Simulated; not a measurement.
# B2La5N6, r2SCAN: a self-consistent calculation at fixed positions

Program: an electronic-structure code (development build), plane waves with its own PAW datasets. The cell is disordered. It was generated, and needn't be a real material.

## Input

Lengths are in Å, energies in eV and positions fractional. Keys for the starting density, mixing and convergence are left out.

```yaml
crystal:
  lattice:
    - [5.278844, 0.035058, -0.832381]
    - [-0.658238, 5.942925, 0.456073]
    - [1.560842, 0.697428, 6.280816]
  atoms:
    - { symbol: B, position: [0.720431, 0.980502, 0.380662] }
    - { symbol: B, position: [0.873705, 0.203431, 0.079357] }
    - { symbol: La, position: [0.301522, 0.563123, 0.977921] }
    - { symbol: La, position: [0.93898, 0.37216, 0.405674] }
    - { symbol: La, position: [0.294771, 0.03074, 0.261536] }
    - { symbol: La, position: [0.571893, 0.158052, 0.80498] }
    - { symbol: "N", position: [0.123375, 0.019359, 0.832713] }
    - { symbol: "N", position: [0.832801, 0.505084, 0.057488] }
    - { symbol: "N", position: [0.61591, 0.685914, 0.25761] }
    - { symbol: "N", position: [0.484481, 0.413388, 0.303981] }
    - { symbol: La, position: [0.847408, 0.728899, 0.709579] }
    - { symbol: "N", position: [0.926369, 0.762349, 0.241703] }
    - { symbol: "N", position: [0.258947, 0.663329, 0.483538] }
kpoints:
  mp_grid: { grid: [4, 3, 3], shift: [0.5, 0.5, 0.5] }
magnetization:
  spin_polarized: false
scf:
  occupations: { method: fermi_dirac, width: 0.0291 }
  lower_state_search: "off"
hamiltonian:
  pseudopotentials: { kind: paw }
  xc: r2scan
basis:
  ecutwfc: 500
```

## Result

- Free energy: -33937.3936 eV per cell, -2610.5687 eV per atom (its zero depends on the PAW datasets)
- Energy extrapolated to zero smearing: -33937.3823 eV per cell
- Valence electrons: 91
- k-points at the start of the run: 18
- Spin: not polarised

Electrons near each atom are the smooth valence density's integral over a sphere (radii in Å: B 1.15, La 1.40, N 1.02). The spheres may overlap, only waves up to 11 Å⁻¹ are summed, and the values aren't ionic charges.

| Atom | Electrons |
|---|---|
| B 1 | 2.58 |
| B 2 | 2.62 |
| La 3 | 8.38 |
| La 4 | 8.60 |
| La 5 | 8.47 |
| La 6 | 8.47 |
| N 7 | 4.60 |
| N 8 | 4.79 |
| N 9 | 4.70 |
| N 10 | 4.72 |
| La 11 | 8.46 |
| N 12 | 4.74 |
| N 13 | 4.60 |

Long-wave Fourier components of the smooth valence density, as the integral over the cell of the density times exp(-iG·r), in electrons:

| h k l | d, Å | Re | Im |
|---|---|---|---|
| 0 0 1 | 6.396 | 2.32 | -10.4 |
| 0 1 0 | 5.876 | -6.25 | 4.70 |
| 1 0 0 | 5.279 | 2.86 | 2.46 |
| 0 1 1 | 4.733 | -0.46 | 4.30 |
| 1 0 1 | 4.303 | -4.86 | -0.82 |
| 1 -1 0 | 4.207 | -1.37 | -8.59 |
| 0 1 -1 | 4.010 | -1.11 | -8.11 |
| 1 0 -1 | 3.874 | -0.69 | -2.39 |
| 1 1 0 | 3.697 | -1.00 | 0.86 |
| 1 -1 -1 | 3.569 | 1.43 | -0.88 |
| 1 1 1 | 3.481 | -7.52 | 1.00 |
| 1 -1 1 | 3.462 | 3.44 | -4.26 |
| 0 0 2 | 3.198 | -9.99 | 10.5 |
| 0 1 2 | 3.026 | -6.18 | 0.44 |

This state isn't known to be the ground state.
